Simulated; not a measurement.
# LaRbO2, PBE: a self-consistent calculation at fixed positions

Program: an electronic-structure code (development build), plane waves with its own PAW datasets. The cell is strained, with displaced atoms. It was generated, and needn't be a real material.

## Input

Lengths are in Å, energies in eV and positions fractional. Keys for the starting density, mixing and convergence are left out.

```yaml
crystal:
  lattice:
    - [3.692784, -0.00654, 0.058928]
    - [-1.852056, 3.135594, 0.016078]
    - [0.106953, -1.996138, 6.600447]
  atoms:
    - { symbol: La, position: [0.540921, 0.01038, 0.493861] }
    - { symbol: Rb, position: [0.978152, 0.021903, 0.981509] }
    - { symbol: O, position: [0.272602, 0.44592, 0.658431] }
    - { symbol: O, position: [0.725346, 0.526049, 0.336029] }
kpoints:
  mp_grid: { grid: [6, 6, 3], shift: [0.0, 0.5, 0.5] }
magnetization:
  spin_polarized: false
scf:
  occupations: { method: cold, width: 0.291 }
  lower_state_search: "off"
hamiltonian:
  pseudopotentials: { kind: paw }
  xc: pbe
basis:
  ecutwfc: 420
```

## Result

- Free energy: -10657.0098 eV per cell, -2664.2524 eV per atom (its zero depends on the PAW datasets)
- Energy extrapolated to zero smearing: -10657.0098 eV per cell
- Valence electrons: 32
- k-points at the start of the run: 54
- Spin: not polarised

Electrons near each atom are the smooth valence density's integral over a sphere (radii in Å: La 1.40, Rb 1.40, O 0.95). The spheres may overlap, only waves up to 11 Å⁻¹ are summed, and the values aren't ionic charges.

| Atom | Electrons |
|---|---|
| La 1 | 8.54 |
| Rb 2 | 7.49 |
| O 3 | 5.68 |
| O 4 | 5.70 |

Long-wave Fourier components of the smooth valence density, as the integral over the cell of the density times exp(-iG·r), in electrons:

| h k l | d, Å | Re | Im |
|---|---|---|---|
| 0 0 1 | 6.626 | -7.58 | 0.42 |
| 0 0 2 | 3.313 | 4.94 | 1.27 |
| 1 0 0 | 3.155 | -1.31 | 1.73 |
| 1 -1 0 | 3.140 | 3.62 | 1.75 |
| 0 1 -1 | 3.080 | 2.75 | -0.44 |
| 1 -1 1 | 3.045 | -1.06 | 1.56 |
| 0 1 0 | 3.011 | -0.62 | -1.64 |
| 1 0 -1 | 2.988 | 1.05 | -1.02 |
| 1 0 1 | 2.727 | 14.9 | 0.35 |
| 1 -1 -1 | 2.667 | 11.6 | -0.67 |
| 0 1 -2 | 2.616 | 11.8 | -1.39 |
| 1 -1 2 | 2.502 | 5.03 | 1.62 |
| 0 1 1 | 2.495 | 5.90 | 0.60 |
| 1 0 -2 | 2.432 | 7.70 | 0.40 |

This state isn't known to be the ground state.
